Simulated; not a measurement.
# Ga2NaAs4K4, r2SCAN +U: a self-consistent calculation at fixed positions

Program: an electronic-structure code (development build), plane waves with its own PAW datasets. The cell is a crystal's, with a point defect. It was generated, and needn't be a real material.

## Input

Lengths are in Å, energies in eV and positions fractional. Keys for the starting density, mixing and convergence are left out.

```yaml
crystal:
  lattice:
    - [-0.036603, -0.019006, 6.600792]
    - [6.709334, 0.002136, -0.037492]
    - [3.375318, 7.474994, -3.34055]
  atoms:
    - { symbol: Ga, position: [0.761691, 0.506934, 0.995638] }
    - { symbol: Ga, position: [0.241241, 0.526593, 0.987525] }
    - { symbol: Na, position: [0.75892, 0.979318, 0.010321] }
    - { symbol: As, position: [0.592456, 0.596579, 0.207502] }
    - { symbol: As, position: [0.422574, 0.382054, 0.809544] }
    - { symbol: As, position: [0.899285, 0.795388, 0.810647] }
    - { symbol: As, position: [0.106705, 0.191311, 0.204918] }
    - { symbol: K, position: [0.834024, 0.413599, 0.653661] }
    - { symbol: K, position: [0.172349, 0.587061, 0.378742] }
    - { symbol: K, position: [0.648388, 0.074934, 0.342058] }
    - { symbol: K, position: [0.323697, 0.929699, 0.623218] }
kpoints:
  mp_grid: { grid: [3, 3, 3], shift: [0.5, 0.0, 0.5] }
magnetization:
  spin_polarized: false
scf:
  occupations: { method: fermi_dirac }
  lower_state_search: "off"
hamiltonian:
  pseudopotentials: { kind: paw }
  xc: r2scan
  hubbard:
    projectors: all-electron-ortho-atomic
    sites: [{ species: As, l: p, u_eff: 5.83 }]
basis:
  ecutwfc: 500
```

## Result

- Free energy: -34689.1324 eV per cell, -3153.5575 eV per atom (its zero depends on the PAW datasets)
- Energy extrapolated to zero smearing: -34689.0903 eV per cell
- Valence electrons: 131
- k-points at the start of the run: 14
- Spin: not polarised

Electrons near each atom are the smooth valence density's integral over a sphere (radii in Å: Ga 1.40, Na 1.40, As 1.40, K 1.40). The spheres may overlap, only waves up to 11 Å⁻¹ are summed, and the values aren't ionic charges.

| Atom | Electrons |
|---|---|
| Ga 1 | 11.91 |
| Ga 2 | 11.83 |
| Na 3 | 8.28 |
| As 4 | 14.08 |
| As 5 | 14.10 |
| As 6 | 14.23 |
| As 7 | 14.06 |
| K 8 | 7.82 |
| K 9 | 7.84 |
| K 10 | 7.83 |
| K 11 | 7.84 |

Eigenvalues of the Hubbard occupation matrices (for one spin):

- As 4 4p: 0.51 0.72 0.91
- As 5 4p: 0.55 0.71 0.90
- As 6 4p: 0.57 0.71 0.89
- As 7 4p: 0.49 0.73 0.91

Long-wave Fourier components of the smooth valence density, as its integral over the cell times exp(-iG·r), in electrons:

| h k l | d, Å | Re | Im |
|---|---|---|---|
| 0 0 1 | 7.464 | 30.4 | -0.22 |
| 0 1 1 | 6.121 | -26.5 | -0.74 |
| 0 1 0 | 6.118 | -26.8 | 2.21 |
| 1 0 -1 | 6.050 | 3.24 | 9.05 |
| 1 0 0 | 6.024 | -0.41 | 7.90 |
| 1 -1 -1 | 4.731 | 0.98 | 7.39 |
| 1 1 0 | 4.679 | -0.49 | 7.49 |
| 1 -1 -2 | 4.005 | -30.0 | 6.96 |
| 0 1 2 | 3.998 | -10.3 | 1.74 |
| 0 1 -1 | 3.996 | -9.48 | 4.98 |
| 1 -1 0 | 3.988 | 21.1 | 2.07 |
| 1 0 -2 | 3.985 | 2.94 | 3.65 |
| 1 1 -1 | 3.971 | 23.7 | 9.76 |
| 1 0 1 | 3.963 | 0.31 | 11.2 |

This state isn't known to be the ground state.
